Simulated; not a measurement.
# Pd2Pb4, PBE: a self-consistent calculation at fixed positions

Program: an electronic-structure code (development build), plane waves with its own PAW datasets. The cell is strained, with displaced atoms. It was generated, and needn't be a real material.

## Input

Lengths are in Å, energies in eV and positions fractional. Keys for the starting density, mixing and convergence are left out.

```yaml
crystal:
  lattice:
    - [-3.532507, 3.54251, 3.000271]
    - [3.541146, -3.537444, 3.004468]
    - [3.522087, 3.527023, -2.99432]
  atoms:
    - { symbol: Pd, position: [0.23384, 0.229682, 0.99039] }
    - { symbol: Pd, position: [0.734119, 0.738039, 0.009939] }
    - { symbol: Pb, position: [0.652379, 0.154117, 0.813183] }
    - { symbol: Pb, position: [0.151909, 0.319791, 0.491663] }
    - { symbol: Pb, position: [0.333026, 0.838216, 0.168702] }
    - { symbol: Pb, position: [0.830072, 0.655231, 0.498155] }
kpoints:
  mp_grid: { grid: [4, 4, 4], shift: [0.0, 0.0, 0.0] }
magnetization:
  spin_polarized: false
scf:
  occupations: { method: fermi_dirac }
  lower_state_search: "off"
hamiltonian:
  pseudopotentials: { kind: paw }
  xc: pbe
basis:
  ecutwfc: 420
```

## Result

- Free energy: -61572.5905 eV per cell, -10262.0984 eV per atom (its zero depends on the PAW datasets)
- Energy extrapolated to zero smearing: -61572.5387 eV per cell
- Valence electrons: 92
- k-points at the start of the run: 36
- Spin: not polarised

Electrons near each atom are the smooth valence density's integral over a sphere (radii in Å: Pd 1.40, Pb 1.40). The spheres may overlap, only waves up to 11 Å⁻¹ are summed, and the values aren't ionic charges.

| Atom | Electrons |
|---|---|
| Pd 1 | 17.19 |
| Pd 2 | 17.19 |
| Pb 3 | 11.96 |
| Pb 4 | 11.97 |
| Pb 5 | 11.97 |
| Pb 6 | 11.97 |

Long-wave Fourier components of the smooth valence density, as the integral over the cell of the density times exp(-iG·r), in electrons:

| h k l | d, Å | Re | Im |
|---|---|---|---|
| 1 -1 0 | 5.004 | 19.2 | -0.72 |
| 0 0 1 | 4.989 | 18.3 | -0.19 |
| 0 1 0 | 4.581 | 1.89 | -0.45 |
| 1 0 0 | 4.580 | -0.11 | 0.11 |
| 0 1 -1 | 4.573 | -1.06 | 0.73 |
| 1 0 -1 | 4.568 | -1.61 | -0.56 |
| 1 -1 1 | 3.535 | 10.5 | -0.74 |
| 1 -1 -1 | 3.532 | 10.1 | 0.72 |
| 1 1 -1 | 3.002 | 6.94 | -2.98 |
| 1 -2 0 | 2.801 | -20.3 | 1.29 |
| 2 -1 0 | 2.800 | 20.5 | 0.92 |
| 1 -2 1 | 2.799 | 20.5 | -0.55 |
| 1 0 1 | 2.798 | -19.8 | -1.94 |
| 0 1 1 | 2.797 | 22.1 | 2.03 |

This state isn't known to be the ground state.
